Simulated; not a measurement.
# AgTe, r2SCAN: a self-consistent calculation at fixed positions

Program: an electronic-structure code (development build), plane waves with its own PAW datasets. The cell is a known structure type with other elements put in, at an estimated volume. It was generated, and needn't be a real material.

## Input

Lengths are in Å, energies in eV and positions fractional. Keys for the starting density, mixing and convergence are left out.

```yaml
crystal:
  lattice:
    - [0.0, 2.962213, 2.962213]
    - [2.962213, 0.0, 2.962213]
    - [2.962213, 2.962213, 0.0]
  atoms:
    - { symbol: Ag, position: [0.0, 0.0, 0.0] }
    - { symbol: Te, position: [0.25, 0.25, 0.25] }
kpoints:
  mp_grid: { grid: [5, 5, 5], shift: [0.0, 0.0, 0.0] }
magnetization:
  spin_polarized: false
scf:
  occupations: { method: fermi_dirac }
  lower_state_search: "off"
hamiltonian:
  pseudopotentials: { kind: paw }
  xc: r2scan
basis:
  ecutwfc: 500
```

## Result

- Free energy: -14598.3413 eV per cell, -7299.1706 eV per atom (its zero depends on the PAW datasets)
- Energy extrapolated to zero smearing: -14598.3279 eV per cell
- Valence electrons: 35
- k-points at the start of the run: 10
- Spin: not polarised

Electrons near each atom are the smooth valence density's integral over a sphere (radii in Å: Ag 1.40, Te 1.40). The spheres may overlap, only waves up to 11 Å⁻¹ are summed, and the values aren't ionic charges.

| Atom | Electrons |
|---|---|
| Ag 1 | 18.37 |
| Te 2 | 14.29 |

Long-wave Fourier components of the smooth valence density, as the integral over the cell of the density times exp(-iG·r), in electrons:

| h k l | d, Å | Re | Im |
|---|---|---|---|
| 0 0 1 | 3.421 | 13.7 | -10.4 |
| 0 1 0 | 3.421 | 13.7 | -10.4 |
| 1 0 0 | 3.421 | 13.7 | -10.4 |
| 1 1 1 | 3.421 | 13.7 | 10.4 |
| 0 1 1 | 2.962 | 3.22 | 0.00 |
| 1 0 1 | 2.962 | 3.22 | 0.00 |
| 1 1 0 | 2.962 | 3.22 | 0.00 |
| 0 1 -1 | 2.095 | 15.2 | 0.00 |
| 1 0 -1 | 2.095 | 15.2 | 0.00 |
| 1 1 2 | 2.095 | 15.2 | 0.00 |
| 1 2 1 | 2.095 | 15.2 | 0.00 |
| 1 -1 0 | 2.095 | 15.2 | 0.00 |
| 2 1 1 | 2.095 | 15.2 | 0.00 |
| 0 1 2 | 1.786 | 7.01 | 5.07 |

This state isn't known to be the ground state.
